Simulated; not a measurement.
# Ge4F8, r2SCAN: a self-consistent calculation at fixed positions

Program: an electronic-structure code (development build), plane waves with its own PAW datasets. The cell is disordered. It was generated, and needn't be a real material.

## Input

Lengths are in Å, energies in eV and positions fractional. Keys for the starting density, mixing and convergence are left out.

```yaml
crystal:
  lattice:
    - [5.242166, -1.357443, 0.174368]
    - [-1.006053, 5.828318, 1.002975]
    - [-0.554064, -0.329065, 6.793349]
  atoms:
    - { symbol: Ge, position: [0.745975, 0.623941, 0.554409] }
    - { symbol: Ge, position: [0.036067, 0.779032, 0.131461] }
    - { symbol: Ge, position: [0.106538, 0.33243, 0.974339] }
    - { symbol: Ge, position: [0.584307, 0.072992, 0.741824] }
    - { symbol: F, position: [0.988364, 0.10673, 0.460372] }
    - { symbol: F, position: [0.60411, 0.658914, 0.914695] }
    - { symbol: F, position: [0.6666, 0.011397, 0.25166] }
    - { symbol: F, position: [0.438785, 0.631611, 0.212859] }
    - { symbol: F, position: [0.144643, 0.461063, 0.559953] }
    - { symbol: F, position: [0.062163, 0.979145, 0.7579] }
    - { symbol: F, position: [0.402864, 0.274118, 0.3584] }
    - { symbol: F, position: [0.320671, 0.844884, 0.451035] }
kpoints:
  mp_grid: { grid: [4, 4, 3], shift: [0.0, 0.5, 0.0] }
magnetization:
  spin_polarized: false
scf:
  occupations: { method: gaussian, width: 0.1352 }
  lower_state_search: "off"
hamiltonian:
  pseudopotentials: { kind: paw }
  xc: r2scan
basis:
  ecutwfc: 500
```

## Result

- Free energy: -23671.1635 eV per cell, -1972.5970 eV per atom (its zero depends on the PAW datasets)
- Energy extrapolated to zero smearing: -23671.1215 eV per cell
- Valence electrons: 112
- k-points at the start of the run: 24
- Spin: not polarised

Electrons near each atom are the smooth valence density's integral over a sphere (radii in Å: Ge 1.40, F 0.96). The spheres may overlap, only waves up to 11 Å⁻¹ are summed, and the values aren't ionic charges.

| Atom | Electrons |
|---|---|
| Ge 1 | 12.00 |
| Ge 2 | 12.08 |
| Ge 3 | 12.11 |
| Ge 4 | 12.01 |
| F 5 | 6.50 |
| F 6 | 6.61 |
| F 7 | 6.51 |
| F 8 | 6.55 |
| F 9 | 6.55 |
| F 10 | 6.61 |
| F 11 | 6.52 |
| F 12 | 6.55 |

Long-wave Fourier components of the smooth valence density, as its integral over the cell times exp(-iG·r), in electrons:

| h k l | d, Å | Re | Im |
|---|---|---|---|
| 0 0 1 | 6.762 | -7.50 | -0.27 |
| 0 1 0 | 5.450 | 4.96 | 8.35 |
| 1 0 0 | 4.964 | 4.13 | -1.96 |
| 1 -1 0 | 4.729 | 8.53 | 7.67 |
| 0 1 1 | 4.543 | 6.12 | 4.08 |
| 1 -1 -1 | 4.057 | 1.40 | 8.96 |
| 1 0 1 | 4.042 | -1.46 | -3.65 |
| 0 1 -1 | 3.996 | -11.0 | -2.56 |
| 1 0 -1 | 3.962 | 15.9 | -5.25 |
| 1 -1 1 | 3.716 | 1.51 | 6.11 |
| 0 0 2 | 3.381 | 5.43 | -3.21 |
| 1 1 0 | 3.104 | -8.76 | 2.40 |
| 0 1 2 | 3.057 | -7.93 | 6.59 |
| 1 -2 0 | 2.934 | -32.2 | -9.31 |

This state isn't known to be the ground state.
